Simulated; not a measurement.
# Zn17O18, r2SCAN +U: a self-consistent calculation at fixed positions

Program: an electronic-structure code (development build), plane waves with its own PAW datasets. The cell is a crystal's, with a point defect. It was generated, and needn't be a real material.

## Input

Lengths are in Å, energies in eV and positions fractional. Keys for the starting density, mixing and convergence are left out.

```yaml
crystal:
  lattice:
    - [9.68782399, 0.0, 0.0]
    - [-4.843912, 8.38990168, 0.0]
    - [0.0, 0.0, 5.21527858]
  atoms:
    - { symbol: Zn, position: [0.111111111, 0.222222222, 0.0] }
    - { symbol: Zn, position: [0.111111111, 0.555555556, 0.0] }
    - { symbol: Zn, position: [0.444444444, 0.888888889, 0.0] }
    - { symbol: Zn, position: [0.444444444, 0.222222222, 0.0] }
    - { symbol: Zn, position: [0.444444444, 0.555555556, 0.0] }
    - { symbol: Zn, position: [0.777777778, 0.888888889, 0.0] }
    - { symbol: Zn, position: [0.777777778, 0.222222222, 0.0] }
    - { symbol: Zn, position: [0.777777778, 0.555555556, 0.0] }
    - { symbol: Zn, position: [0.222222222, 0.777777778, 0.5] }
    - { symbol: Zn, position: [0.222222222, 0.111111111, 0.5] }
    - { symbol: Zn, position: [0.222222222, 0.444444444, 0.5] }
    - { symbol: Zn, position: [0.555555556, 0.777777778, 0.5] }
    - { symbol: Zn, position: [0.555555556, 0.111111111, 0.5] }
    - { symbol: Zn, position: [0.555555556, 0.444444444, 0.5] }
    - { symbol: Zn, position: [0.888888889, 0.777777778, 0.5] }
    - { symbol: Zn, position: [0.888888889, 0.111111111, 0.5] }
    - { symbol: Zn, position: [0.888888889, 0.444444444, 0.5] }
    - { symbol: O, position: [0.111111111, 0.888888889, 0.398201452] }
    - { symbol: O, position: [0.111111111, 0.222222222, 0.379] }
    - { symbol: O, position: [0.111111111, 0.555555556, 0.379] }
    - { symbol: O, position: [0.444444444, 0.888888889, 0.379] }
    - { symbol: O, position: [0.444444444, 0.222222222, 0.379] }
    - { symbol: O, position: [0.444444444, 0.555555556, 0.379] }
    - { symbol: O, position: [0.777777778, 0.888888889, 0.379] }
    - { symbol: O, position: [0.777777778, 0.222222222, 0.379] }
    - { symbol: O, position: [0.777777778, 0.555555556, 0.379] }
    - { symbol: O, position: [0.227875142, 0.772124858, 0.872843971] }
    - { symbol: O, position: [0.227875142, 0.12241695, 0.872843971], spin: 1.0 }
    - { symbol: O, position: [0.222222222, 0.444444444, 0.879] }
    - { symbol: O, position: [0.555555556, 0.777777778, 0.879] }
    - { symbol: O, position: [0.555555556, 0.111111111, 0.879] }
    - { symbol: O, position: [0.555555556, 0.444444444, 0.879] }
    - { symbol: O, position: [0.87758305, 0.772124858, 0.872843971] }
    - { symbol: O, position: [0.888888889, 0.111111111, 0.879] }
    - { symbol: O, position: [0.888888889, 0.444444444, 0.879] }
kpoints:
  mp_grid: { grid: [2, 2, 4], shift: [0.0, 0.0, 0.5] }
magnetization:
  spin_polarized: true
scf:
  occupations: { method: fermi_dirac }
hamiltonian:
  pseudopotentials: { kind: paw }
  xc: r2scan
  hubbard:
    projectors: all-electron-ortho-atomic
    sites: [{ species: O, l: p, u_eff: 5.02 }]
basis:
  ecutwfc: 500
total_charge: -1
```

## Result

- Free energy: -66748.1466 eV per cell, -1907.0899 eV per atom (its zero depends on the PAW datasets)
- Energy extrapolated to zero smearing: -66748.1466 eV per cell
- Valence electrons: 313
- k-points at the start of the run: 6
- Spin: collinear

Electrons near each atom are the smooth valence density's integral over a sphere (radii in Å: Zn 1.40, O 0.95). The spheres may overlap, only waves up to 11 Å⁻¹ are summed, and the values aren't ionic charges. The spin moments are the program's own, from other spheres that don't overlap.

| Atom | Electrons | Spin moment, μB |
|---|---|---|
| Zn 1 | 11.89 | 0.00 |
| Zn 2 | 11.89 | 0.00 |
| Zn 3 | 11.89 | 0.00 |
| Zn 4 | 11.89 | 0.00 |
| Zn 5 | 11.83 | 0.00 |
| Zn 6 | 11.89 | 0.00 |
| Zn 7 | 11.85 | 0.00 |
| Zn 8 | 11.89 | 0.00 |
| Zn 9 | 11.89 | 0.02 |
| Zn 10 | 11.89 | 0.02 |
| Zn 11 | 11.85 | 0.00 |
| Zn 12 | 11.85 | 0.00 |
| Zn 13 | 11.85 | 0.00 |
| Zn 14 | 11.85 | 0.00 |
| Zn 15 | 11.89 | 0.02 |
| Zn 16 | 11.85 | 0.00 |
| Zn 17 | 11.85 | 0.00 |
| O 18 | 5.55 | 0.77 |
| O 19 | 5.84 | 0.00 |
| O 20 | 5.84 | 0.00 |
| O 21 | 5.84 | 0.00 |
| O 22 | 5.84 | 0.00 |
| O 23 | 5.84 | 0.00 |
| O 24 | 5.84 | 0.00 |
| O 25 | 5.84 | 0.00 |
| O 26 | 5.84 | 0.00 |
| O 27 | 5.78 | 0.02 |
| O 28 | 5.78 | 0.02 |
| O 29 | 5.83 | 0.00 |
| O 30 | 5.83 | 0.00 |
| O 31 | 5.84 | 0.00 |
| O 32 | 5.83 | 0.00 |
| O 33 | 5.78 | 0.02 |
| O 34 | 5.84 | 0.00 |
| O 35 | 5.84 | 0.00 |

Long-wave Fourier components of the smooth valence density, as its integral over the cell times exp(-iG·r), in electrons:

| h k l | d, Å | Re | Im |
|---|---|---|---|
| 1 0 0 | 8.390 | -9.29 | 7.42 |
| 1 -1 0 | 8.390 | -1.78 | 11.8 |
| 0 1 0 | 8.390 | -9.29 | -7.42 |
| 0 0 1 | 5.215 | -10.6 | 1.38 |
| 2 -1 0 | 4.844 | 5.64 | 9.77 |
| 1 1 0 | 4.844 | -11.3 | 0.00 |
| 1 -2 0 | 4.844 | 5.64 | 9.77 |
| 1 0 1 | 4.429 | -7.67 | 6.94 |
| 1 0 -1 | 4.429 | -8.73 | 6.45 |
| 1 -1 1 | 4.429 | -1.22 | 10.8 |
| 1 -1 -1 | 4.429 | -2.17 | 10.1 |
| 0 1 1 | 4.429 | -8.73 | -6.45 |
| 0 1 -1 | 4.429 | -7.67 | -6.94 |
| 2 0 0 | 4.195 | -2.83 | 10.5 |

This state isn't known to be the ground state.
